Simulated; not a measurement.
# MnO6MoSr2, a composed functional: a self-consistent calculation at fixed positions

Program: an electronic-structure code (development build), plane waves with its own PAW datasets. The cell is a known structure type with other elements put in, at an estimated volume. It was generated, and needn't be a real material.

## Input

Lengths are in Å, energies in eV and positions fractional. Keys for the starting density, mixing and convergence are left out.

```yaml
crystal:
  lattice:
    - [0.0, 3.96147026, 3.96147026]
    - [3.96147026, 0.0, 3.96147026]
    - [3.96147026, 3.96147026, 0.0]
  atoms:
    - { symbol: Mn, position: [0.0, 0.0, 0.0] }
    - { symbol: O, position: [0.7357, 0.2643, 0.2643] }
    - { symbol: O, position: [0.2643, 0.7357, 0.2643] }
    - { symbol: O, position: [0.2643, 0.7357, 0.7357] }
    - { symbol: O, position: [0.7357, 0.2643, 0.7357] }
    - { symbol: O, position: [0.2643, 0.2643, 0.7357] }
    - { symbol: O, position: [0.7357, 0.7357, 0.2643] }
    - { symbol: Mo, position: [0.5, 0.5, 0.5] }
    - { symbol: Sr, position: [0.25, 0.25, 0.25] }
    - { symbol: Sr, position: [0.75, 0.75, 0.75] }
kpoints:
  mp_grid: { grid: [4, 4, 4], shift: [0.0, 0.0, 0.0] }
magnetization:
  spin_polarized: false
scf:
  occupations: { method: fermi_dirac, width: 0.0772 }
  lower_state_search: "off"
hamiltonian:
  pseudopotentials: { kind: paw }
  xc: { exchange: rpbe, correlation: pbe }
basis:
  ecutwfc: 420
```

## Result

- Free energy: -19390.3854 eV per cell, -1939.0385 eV per atom (its zero depends on the PAW datasets)
- Energy extrapolated to zero smearing: -19390.3227 eV per cell
- Valence electrons: 85
- k-points at the start of the run: 8
- Spin: not polarised

Electrons near each atom are the smooth valence density's integral over a sphere (radii in Å: Mn 1.40, O 0.95, Mo 1.40, Sr 1.40). The spheres may overlap, only waves up to 11 Å⁻¹ are summed, and the values aren't ionic charges.

| Atom | Electrons |
|---|---|
| Mn 1 | 14.62 |
| O 2 | 5.76 |
| O 3 | 5.76 |
| O 4 | 5.76 |
| O 5 | 5.76 |
| O 6 | 5.76 |
| O 7 | 5.76 |
| Mo 8 | 14.42 |
| Sr 9 | 8.02 |
| Sr 10 | 8.02 |

Long-wave Fourier components of the smooth valence density, as the integral over the cell of the density times exp(-iG·r), in electrons:

| h k l | d, Å | Re | Im |
|---|---|---|---|
| 0 0 1 | 4.574 | -0.73 | 0.00 |
| 0 1 0 | 4.574 | -0.73 | 0.00 |
| 1 0 0 | 4.574 | -0.73 | 0.00 |
| 1 1 1 | 4.574 | -0.73 | 0.00 |
| 0 1 1 | 3.962 | 19.6 | 0.00 |
| 1 0 1 | 3.962 | 19.6 | 0.00 |
| 1 1 0 | 3.962 | 19.6 | 0.00 |
| 0 1 -1 | 2.801 | 17.1 | 0.00 |
| 1 0 -1 | 2.801 | 17.1 | 0.00 |
| 1 1 2 | 2.801 | 17.1 | 0.00 |
| 1 2 1 | 2.801 | 17.1 | 0.00 |
| 1 -1 0 | 2.801 | 17.1 | 0.00 |
| 2 1 1 | 2.801 | 17.1 | 0.00 |
| 0 1 2 | 2.389 | 3.75 | 0.00 |

This state isn't known to be the ground state. Spin polarisation was switched off, and a magnetic state may lie much lower.
